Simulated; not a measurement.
# Os4Si4La2, r2SCAN: a self-consistent calculation at fixed positions

Program: an electronic-structure code (development build), plane waves with its own PAW datasets. The cell is strained, with displaced atoms. It was generated, and needn't be a real material.

## Input

Lengths are in Å, energies in eV and positions fractional. Keys for the starting density, mixing and convergence are left out.

```yaml
crystal:
  lattice:
    - [-2.0438, 6.188038, 5.027869]
    - [4.034493, -0.011295, -0.008024]
    - [2.021211, 2.095819, -5.078796]
  atoms:
    - { symbol: Os, position: [0.353446, 0.20027, 0.81731] }
    - { symbol: Os, position: [0.876977, 0.212691, 0.353373] }
    - { symbol: Os, position: [0.107456, 0.769938, 0.653389] }
    - { symbol: Os, position: [0.637864, 0.720331, 0.199307] }
    - { symbol: Si, position: [0.191089, 0.421717, 0.460564] }
    - { symbol: Si, position: [0.681783, 0.386293, 0.906821] }
    - { symbol: Si, position: [0.298251, 0.590626, 0.037772] }
    - { symbol: Si, position: [0.839708, 0.61882, 0.575292] }
    - { symbol: La, position: [0.003528, 0.975436, 0.966579] }
    - { symbol: La, position: [0.54318, 0.017366, 0.481963] }
kpoints:
  mp_grid: { grid: [3, 5, 4], shift: [0.5, 0.5, 0.0] }
magnetization:
  spin_polarized: false
scf:
  occupations: { method: fermi_dirac }
  lower_state_search: "off"
hamiltonian:
  pseudopotentials: { kind: paw }
  xc: r2scan
basis:
  ecutwfc: 500
```

## Result

- Free energy: -60677.0016 eV per cell, -6067.7002 eV per atom (its zero depends on the PAW datasets)
- Energy extrapolated to zero smearing: -60676.9155 eV per cell
- Valence electrons: 102
- k-points at the start of the run: 31
- Spin: not polarised

Electrons near each atom are the smooth valence density's integral over a sphere (radii in Å: Os 1.40, Si 1.40, La 1.40). The spheres may overlap, only waves up to 11 Å⁻¹ are summed, and the values aren't ionic charges.

| Atom | Electrons |
|---|---|
| Os 1 | 15.40 |
| Os 2 | 15.29 |
| Os 3 | 15.74 |
| Os 4 | 15.22 |
| Si 5 | 4.39 |
| Si 6 | 3.66 |
| Si 7 | 4.01 |
| Si 8 | 5.01 |
| La 9 | 8.45 |
| La 10 | 8.47 |

Long-wave Fourier components of the smooth valence density, as its integral over the cell times exp(-iG·r), in electrons:

| h k l | d, Å | Re | Im |
|---|---|---|---|
| 1 0 0 | 7.634 | 4.50 | 2.42 |
| 0 0 1 | 5.264 | -6.30 | 2.01 |
| 1 0 -1 | 5.062 | -36.3 | -8.41 |
| 1 0 1 | 3.850 | 19.7 | -0.13 |
| 2 0 0 | 3.817 | 3.71 | -3.15 |
| 1 -1 -1 | 3.753 | -10.1 | -2.28 |
| 0 1 0 | 3.743 | 10.5 | 1.02 |
| 2 0 -1 | 3.621 | -0.32 | 1.49 |
| 1 -1 0 | 3.579 | 4.00 | -3.52 |
| 0 1 1 | 3.568 | 0.64 | 4.36 |
| 2 -1 -1 | 3.198 | -3.39 | 1.96 |
| 1 1 0 | 3.178 | 0.04 | 0.33 |
| 2 -1 0 | 2.898 | -23.0 | 0.26 |
| 1 1 1 | 2.882 | -20.3 | -4.51 |

This state isn't known to be the ground state.
